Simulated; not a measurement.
# PaNa3F8, PBEsol: a self-consistent calculation at fixed positions

Program: an electronic-structure code (development build), plane waves with its own PAW datasets. The cell is strained, with displaced atoms. It was generated, and needn't be a real material.

## Input

Lengths are in Å, energies in eV and positions fractional. Keys for the starting density, mixing and convergence are left out.

```yaml
crystal:
  lattice:
    - [0.023209, 5.350227, 0.004297]
    - [5.335405, 0.023209, 0.101166]
    - [2.578465, 2.682435, -5.442012]
  atoms:
    - { symbol: Pa, position: [0.009664, 0.996271, 0.987333] }
    - { symbol: Na, position: [0.224227, 0.783166, 0.475523] }
    - { symbol: Na, position: [0.753282, 0.253784, 0.510226] }
    - { symbol: Na, position: [0.525414, 0.502969, 0.00935] }
    - { symbol: F, position: [0.37795, 0.357064, 0.769476] }
    - { symbol: F, position: [0.350231, 0.866431, 0.761621] }
    - { symbol: F, position: [0.890946, 0.859713, 0.772888] }
    - { symbol: F, position: [0.894305, 0.36314, 0.752221] }
    - { symbol: F, position: [0.624752, 0.038657, 0.235743] }
    - { symbol: F, position: [0.604662, 0.678297, 0.243027] }
    - { symbol: F, position: [0.088954, 0.689004, 0.238532] }
    - { symbol: F, position: [0.109582, 0.117592, 0.246962] }
kpoints:
  mp_grid: { grid: [4, 4, 4], shift: [0.5, 0.5, 0.5] }
magnetization:
  spin_polarized: false
scf:
  occupations: { method: methfessel_paxton, width: 0.0134 }
  lower_state_search: "off"
hamiltonian:
  pseudopotentials: { kind: paw }
  xc: pbesol
total_charge: 1
basis:
  ecutwfc: 420
```

## Result

- Free energy: -24316.8135 eV per cell, -2026.4011 eV per atom (its zero depends on the PAW datasets)
- Energy extrapolated to zero smearing: -24316.8133 eV per cell
- Valence electrons: 95
- k-points at the start of the run: 32
- Spin: not polarised

Electrons near each atom are the smooth valence density's integral over a sphere (radii in Å: Pa 1.40, Na 1.40, F 0.96). The spheres may overlap, only waves up to 11 Å⁻¹ are summed, and the values aren't ionic charges.

| Atom | Electrons |
|---|---|
| Pa 1 | 9.92 |
| Na 2 | 8.60 |
| Na 3 | 8.31 |
| Na 4 | 8.33 |
| F 5 | 6.62 |
| F 6 | 6.69 |
| F 7 | 6.73 |
| F 8 | 6.66 |
| F 9 | 6.67 |
| F 10 | 6.61 |
| F 11 | 6.75 |
| F 12 | 6.67 |

Long-wave Fourier components of the smooth valence density, as its integral over the cell times exp(-iG·r), in electrons:

| h k l | d, Å | Re | Im |
|---|---|---|---|
| 0 0 1 | 5.492 | 4.84 | -0.38 |
| 0 1 0 | 4.869 | 7.88 | 5.89 |
| 1 0 0 | 4.812 | 4.39 | 0.07 |
| 1 0 1 | 4.807 | -0.17 | 2.16 |
| 0 1 1 | 4.728 | 7.29 | -3.40 |
| 1 1 1 | 3.793 | -1.98 | 3.05 |
| 1 -1 0 | 3.761 | 1.02 | -3.08 |
| 1 1 0 | 3.162 | 23.6 | -2.64 |
| 1 -1 1 | 3.140 | 28.6 | 0.01 |
| 1 1 2 | 3.082 | 25.3 | 0.78 |
| 0 1 -1 | 3.072 | -9.11 | 5.44 |
| 1 -1 -1 | 3.067 | 21.8 | 1.86 |
| 1 0 -1 | 3.023 | -4.05 | -0.64 |
| 1 0 2 | 3.020 | 0.96 | 3.77 |

This state isn't known to be the ground state.
